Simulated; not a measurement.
# HgPr, a composed functional: a self-consistent calculation at fixed positions

Program: an electronic-structure code (development build), plane waves with its own PAW datasets. The cell is a known structure type with other elements put in, then strained and with its atoms displaced. It was generated, and needn't be a real material.

## Input

Lengths are in Å, energies in eV and positions fractional. Keys for the starting density, mixing and convergence are left out.

```yaml
crystal:
  lattice:
    - [3.818529, -0.117153, 0.107326]
    - [-0.117153, 3.900756, 0.003925]
    - [0.107326, 0.003925, 3.873546]
  atoms:
    - { symbol: Hg, position: [0.008083, 0.002102, 0.995024] }
    - { symbol: Pr, position: [0.510639, 0.513446, 0.523849] }
kpoints:
  mp_grid: { grid: [5, 5, 5], shift: [0.5, 0.5, 0.5] }
magnetization:
  spin_polarized: false
scf:
  occupations: { method: cold, width: 0.2596 }
hamiltonian:
  pseudopotentials: { kind: paw }
  xc: { exchange: r2scan, correlation: pbe }
basis:
  ecutwfc: 500
```

## Result

- Free energy: -20772.9414 eV per cell, -10386.4707 eV per atom (its zero depends on the PAW datasets)
- Energy extrapolated to zero smearing: -20772.8749 eV per cell
- Valence electrons: 33
- k-points at the start of the run: 63
- Spin: not polarised

Electrons near each atom are the smooth valence density's integral over a sphere (radii in Å: Hg 1.40, Pr 1.40). The spheres may overlap, only waves up to 11 Å⁻¹ are summed, and the values aren't ionic charges.

| Atom | Electrons |
|---|---|
| Hg 1 | 18.67 |
| Pr 2 | 10.35 |

Long-wave Fourier components of the smooth valence density, as its integral over the cell times exp(-iG·r), in electrons:

| h k l | d, Å | Re | Im |
|---|---|---|---|
| 0 1 0 | 3.895 | 7.51 | 0.44 |
| 0 0 1 | 3.869 | 7.56 | 1.60 |
| 1 0 0 | 3.809 | 7.47 | -0.26 |
| 1 -1 0 | 2.810 | 16.8 | -0.36 |
| 1 0 1 | 2.793 | 16.6 | -1.30 |
| 0 1 1 | 2.751 | 16.3 | -0.92 |
| 0 1 -1 | 2.739 | 16.3 | -0.20 |
| 1 1 0 | 2.644 | 15.6 | -1.40 |
| 1 0 -1 | 2.642 | 15.6 | -0.53 |
| 1 -1 1 | 2.316 | 5.82 | 0.43 |
| 1 -1 -1 | 2.234 | 5.65 | -1.19 |
| 1 1 1 | 2.227 | 5.76 | 0.71 |
| 1 1 -1 | 2.142 | 5.37 | -0.81 |
| 0 2 0 | 1.948 | 9.59 | -0.57 |

A later search on this cell and these settings reached a state 2.5 meV per atom lower, so the state above isn't the ground state.
